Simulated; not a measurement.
# O7Hg7, a composed functional: a self-consistent calculation at fixed positions

Program: an electronic-structure code (development build), plane waves with its own PAW datasets. The cell is a slab in vacuum. It was generated, and needn't be a real material.

## Input

Lengths are in Å, energies in eV and positions fractional. Keys for the starting density, mixing and convergence are left out.

```yaml
crystal:
  lattice:
    - [3.642159, 0.0, 0.0]
    - [-1.781618, 3.089162, 0.0]
    - [0.0, 0.0, 35.79375144]
  atoms:
    - { symbol: O, position: [0.067667, 0.816314, 0.27743775] }
    - { symbol: O, position: [0.510385, 0.020331, 0.35905196] }
    - { symbol: O, position: [0.0165, 0.183299, 0.44053106] }
    - { symbol: O, position: [0.458624, 0.388674, 0.52097348] }
    - { symbol: O, position: [0.917361, 0.595832, 0.6048977] }
    - { symbol: O, position: [0.380835, 0.806129, 0.68393577] }
    - { symbol: O, position: [0.811115, 0.971662, 0.76252838] }
    - { symbol: Hg, position: [0.868662, 0.032125, 0.23747162] }
    - { symbol: Hg, position: [0.321706, 0.226543, 0.31995218] }
    - { symbol: Hg, position: [0.747183, 0.456653, 0.39926703] }
    - { symbol: Hg, position: [0.221815, 0.655075, 0.48140531] }
    - { symbol: Hg, position: [0.70769, 0.819412, 0.56364841] }
    - { symbol: Hg, position: [0.143269, 0.006881, 0.64317288] }
    - { symbol: Hg, position: [0.604432, 0.206994, 0.72368573] }
kpoints:
  mp_grid: { grid: [6, 6, 1], shift: [0.5, 0.5, 0.0] }
magnetization:
  spin_polarized: false
scf:
  occupations: { method: fermi_dirac, width: 0.0111 }
  lower_state_search: "off"
hamiltonian:
  pseudopotentials: { kind: paw }
  xc: { exchange: r2scan, correlation: pbesol }
efield:
  axis: 3
  dipole_correction: true
basis:
  ecutwfc: 500
```

## Result

- Free energy: -100859.9460 eV per cell, -7204.2819 eV per atom (its zero depends on the PAW datasets)
- Energy extrapolated to zero smearing: -100859.9443 eV per cell
- Valence electrons: 182
- k-points at the start of the run: 18
- Spin: not polarised

Electrons near each atom are the smooth valence density's integral over a sphere (radii in Å: O 0.95, Hg 1.40). The spheres may overlap, only waves up to 11 Å⁻¹ are summed, and the values aren't ionic charges.

| Atom | Electrons |
|---|---|
| O 1 | 5.70 |
| O 2 | 5.76 |
| O 3 | 5.56 |
| O 4 | 5.61 |
| O 5 | 5.74 |
| O 6 | 5.72 |
| O 7 | 5.42 |
| Hg 8 | 18.64 |
| Hg 9 | 18.95 |
| Hg 10 | 18.59 |
| Hg 11 | 18.55 |
| Hg 12 | 18.69 |
| Hg 13 | 18.91 |
| Hg 14 | 18.83 |

Long-wave Fourier components of the smooth valence density, as its integral over the cell times exp(-iG·r), in electrons:

| h k l | d, Å | Re | Im |
|---|---|---|---|
| 0 0 1 | 35.794 | -99.7 | -5.81 |
| 0 0 2 | 17.897 | -21.4 | -3.07 |
| 0 0 3 | 11.931 | 28.4 | 5.10 |
| 0 0 4 | 8.948 | 17.7 | 5.62 |
| 0 0 5 | 7.159 | -9.31 | -3.28 |
| 0 0 6 | 5.966 | -15.7 | -7.85 |
| 0 0 7 | 5.113 | -0.17 | -0.12 |
| 0 0 8 | 4.474 | 14.6 | 11.9 |
| 0 0 9 | 3.977 | 2.84 | 1.84 |
| 0 0 10 | 3.579 | -9.18 | -12.9 |
| 0 0 11 | 3.254 | -8.48 | -16.2 |
| 1 0 0 | 3.155 | 1.70 | 8.42 |
| 1 0 1 | 3.143 | -2.42 | -7.69 |
| 1 0 -1 | 3.143 | 5.37 | 13.6 |

This state isn't known to be the ground state.
